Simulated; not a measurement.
# RbO3Zr, Hartree-Fock: a self-consistent calculation at fixed positions

Program: an electronic-structure code (development build), plane waves with its own PAW datasets. The cell is a known structure type with other elements put in, at an estimated volume. It was generated, and needn't be a real material.

## Input

Lengths are in Å, energies in eV and positions fractional. Keys for the starting density, mixing and convergence are left out.

```yaml
crystal:
  lattice:
    - [3.139, 3.14273, 0.0]
    - [3.139, -3.14273, 0.0]
    - [0.0, 0.0, -4.406324]
  atoms:
    - { symbol: Rb, position: [0.0, 0.0, 0.0] }
    - { symbol: O, position: [0.482, 0.038, 0.5] }
    - { symbol: O, position: [0.962, 0.518, 0.5] }
    - { symbol: O, position: [0.48, 0.52, 0.0] }
    - { symbol: Zr, position: [0.469, 0.531, 0.5] }
kpoints:
  mp_grid: { grid: [3, 3, 3], shift: [0, 0, 0] }
magnetization:
  spin_polarized: false
scf:
  occupations: { method: fermi_dirac }
hamiltonian:
  pseudopotentials: { kind: paw }
  xc: hf
basis:
  ecutwfc: 420
```

## Result

The hybrid ran on the mesh above. Its free energy and density were then corrected to a 4×4×4 mesh, by adding the change that a PBE run showed between the two meshes.

- Free energy: -9044.3131 eV per cell, -1808.8626 eV per atom (its zero depends on the PAW datasets)
- Valence electrons: 39
- k-points at the start of the run: 8
- Spin: not polarised

Electrons near each atom are the smooth valence density's integral over a sphere (radii in Å: Rb 1.40, O 0.95, Zr 1.40). The spheres may overlap, only waves up to 11 Å⁻¹ are summed, and the values aren't ionic charges.

| Atom | Electrons |
|---|---|
| Rb 1 | 7.48 |
| O 2 | 5.69 |
| O 3 | 5.69 |
| O 4 | 5.61 |
| Zr 5 | 9.54 |

Long-wave Fourier components of the smooth valence density, as its integral over the cell times exp(-iG·r), in electrons:

| h k l | d, Å | Re | Im |
|---|---|---|---|
| 0 1 0 | 4.442 | -7.08 | 1.48 |
| 1 0 0 | 4.442 | -7.08 | -1.48 |
| 0 0 1 | 4.406 | -7.39 | 0.00 |
| 1 -1 0 | 3.143 | 5.45 | 0.10 |
| 1 1 0 | 3.139 | 5.61 | 0.00 |
| 0 1 1 | 3.128 | 5.63 | 0.04 |
| 0 1 -1 | 3.128 | 5.63 | 0.04 |
| 1 0 1 | 3.128 | 5.63 | -0.04 |
| 1 0 -1 | 3.128 | 5.63 | -0.04 |
| 1 -1 1 | 2.559 | 10.4 | 1.99 |
| 1 -1 -1 | 2.559 | 10.4 | 1.99 |
| 1 1 1 | 2.557 | 10.7 | 0.00 |
| 1 1 -1 | 2.557 | 10.7 | 0.00 |
| 0 2 0 | 2.221 | 15.8 | -4.71 |

This state isn't known to be the ground state.
